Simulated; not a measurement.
# Pt4Ge4Zr4, a composed functional: a self-consistent calculation at fixed positions

Program: an electronic-structure code (development build), plane waves with its own PAW datasets. The cell is a crystal's, with a point defect. It was generated, and needn't be a real material.

## Input

Lengths are in Å, energies in eV and positions fractional. Keys for the starting density, mixing and convergence are left out.

```yaml
crystal:
  lattice:
    - [6.5204, -0.126025, -0.136452]
    - [-0.075243, 3.910497, -0.036245]
    - [-0.157084, -0.069887, 7.486653]
  atoms:
    - { symbol: Pt, position: [0.150427, 0.244961, 0.060111] }
    - { symbol: Pt, position: [0.353941, 0.731278, 0.554403] }
    - { symbol: Pt, position: [0.633535, 0.225728, 0.438954] }
    - { symbol: Ge, position: [0.853901, 0.753088, 0.93546] }
    - { symbol: Zr, position: [0.020412, 0.252308, 0.680261] }
    - { symbol: Zr, position: [0.481316, 0.750087, 0.184075] }
    - { symbol: Zr, position: [0.529818, 0.235286, 0.812744] }
    - { symbol: Zr, position: [0.968823, 0.764065, 0.332266] }
    - { symbol: Ge, position: [0.265801, 0.237216, 0.379578] }
    - { symbol: Ge, position: [0.243688, 0.732804, 0.887456] }
    - { symbol: Pt, position: [0.747785, 0.246269, 0.118598] }
    - { symbol: Ge, position: [0.745795, 0.767167, 0.624983] }
kpoints:
  mp_grid: { grid: [3, 5, 3], shift: [0.0, 0.5, 0.0] }
magnetization:
  spin_polarized: false
scf:
  occupations: { method: fermi_dirac }
  lower_state_search: "off"
hamiltonian:
  pseudopotentials: { kind: paw }
  xc:
    exchange: { pbe: { weight: 1.0, kappa: 0.584, mu: 0.1573 } }
    correlation: { pbe: { weight: 1.0, beta: 0.0865 } }
basis:
  ecutwfc: 420
```

## Result

- Free energy: -83213.9026 eV per cell, -6934.4919 eV per atom (its zero depends on the PAW datasets)
- Energy extrapolated to zero smearing: -83213.8162 eV per cell
- Valence electrons: 176
- k-points at the start of the run: 23
- Spin: not polarised

Electrons near each atom are the smooth valence density's integral over a sphere (radii in Å: Pt 1.40, Ge 1.40, Zr 1.40). The spheres may overlap, only waves up to 11 Å⁻¹ are summed, and the values aren't ionic charges.

| Atom | Electrons |
|---|---|
| Pt 1 | 17.30 |
| Pt 2 | 17.35 |
| Pt 3 | 17.42 |
| Ge 4 | 13.38 |
| Zr 5 | 10.20 |
| Zr 6 | 10.27 |
| Zr 7 | 10.18 |
| Zr 8 | 10.17 |
| Ge 9 | 13.79 |
| Ge 10 | 13.60 |
| Pt 11 | 17.51 |
| Ge 12 | 13.69 |

Long-wave Fourier components of the smooth valence density, as the integral over the cell of the density times exp(-iG·r), in electrons:

| h k l | d, Å | Re | Im |
|---|---|---|---|
| 0 0 1 | 7.481 | -1.61 | -3.61 |
| 1 0 0 | 6.512 | -4.70 | 1.04 |
| 1 0 -1 | 5.018 | 17.3 | -1.57 |
| 1 0 1 | 4.812 | 19.3 | 2.07 |
| 0 1 0 | 3.908 | 3.60 | -4.49 |
| 0 0 2 | 3.740 | 20.7 | -1.93 |
| 0 1 -1 | 3.492 | 20.0 | -1.24 |
| 0 1 1 | 3.436 | -23.7 | -5.14 |
| 1 -1 0 | 3.410 | -2.39 | 3.29 |
| 1 0 -2 | 3.305 | -15.0 | -3.45 |
| 1 1 0 | 3.294 | 1.54 | 5.26 |
| 2 0 0 | 3.256 | -27.8 | -1.41 |
| 1 0 2 | 3.186 | 14.0 | -4.43 |
| 1 -1 -1 | 3.109 | 2.78 | 0.06 |

This state isn't known to be the ground state.
